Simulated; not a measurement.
# CaPb3, PBE with spin-orbit coupling: a self-consistent calculation at fixed positions

Program: an electronic-structure code (development build), plane waves with its own PAW datasets. The cell matches entry 5910096 of the Crystallography Open Database, at 0.998 times its volume per atom.

## Input

Lengths are in Å, energies in eV and positions fractional. Keys for the starting density, mixing and convergence are left out.

```yaml
crystal:
  lattice:
    - [4.887044, 0.0, 0.0]
    - [0.0, 4.887044, 0.0]
    - [0.0, 0.0, 4.887044]
  atoms:
    - { symbol: Ca, position: [0.0, 0.0, 0.0] }
    - { symbol: Pb, position: [0.0, 0.5, 0.5] }
    - { symbol: Pb, position: [0.5, 0.0, 0.5] }
    - { symbol: Pb, position: [0.5, 0.5, 0.0] }
kpoints:
  mp_grid: { grid: [4, 4, 4], shift: [0.0, 0.0, 0.0] }
magnetization:
  noncollinear: true
  spin_orbit: true
scf:
  occupations: { method: fermi_dirac }
hamiltonian:
  pseudopotentials: { kind: paw_fr }
  xc: pbe
basis:
  ecutwfc: 420
```

## Result

- Free energy: -37653.5606 eV per cell, -9413.3901 eV per atom (its zero depends on the PAW datasets)
- Energy extrapolated to zero smearing: -37653.5227 eV per cell
- Valence electrons: 52
- k-points at the start of the run: 10
- Spin: spinor wavefunctions, with every site's spin moment under 0.01 μB

Electrons near each atom are the smooth valence density's integral over a sphere (radii in Å: Ca 1.40, Pb 1.40). The spheres may overlap, only waves up to 11 Å⁻¹ are summed, and the values aren't ionic charges.

| Atom | Electrons |
|---|---|
| Ca 1 | 8.41 |
| Pb 2 | 12.07 |
| Pb 3 | 12.07 |
| Pb 4 | 12.07 |

Long-wave Fourier components of the smooth valence density, as its integral over the cell times exp(-iG·r), in electrons:

| h k l | d, Å | Re | Im |
|---|---|---|---|
| 0 0 1 | 4.887 | -3.18 | 0.00 |
| 0 1 0 | 4.887 | -3.18 | 0.00 |
| 1 0 0 | 4.887 | -3.18 | 0.00 |
| 0 1 1 | 3.456 | -2.41 | 0.00 |
| 0 1 -1 | 3.456 | -2.41 | 0.00 |
| 1 0 1 | 3.456 | -2.41 | 0.00 |
| 1 0 -1 | 3.456 | -2.41 | 0.00 |
| 1 1 0 | 3.456 | -2.41 | 0.00 |
| 1 -1 0 | 3.456 | -2.41 | 0.00 |
| 1 1 1 | 2.821 | 26.2 | 0.00 |
| 1 1 -1 | 2.821 | 26.2 | 0.00 |
| 1 -1 1 | 2.821 | 26.2 | 0.00 |
| 1 -1 -1 | 2.821 | 26.2 | 0.00 |
| 0 0 2 | 2.443 | 22.1 | 0.00 |

This state isn't known to be the ground state.
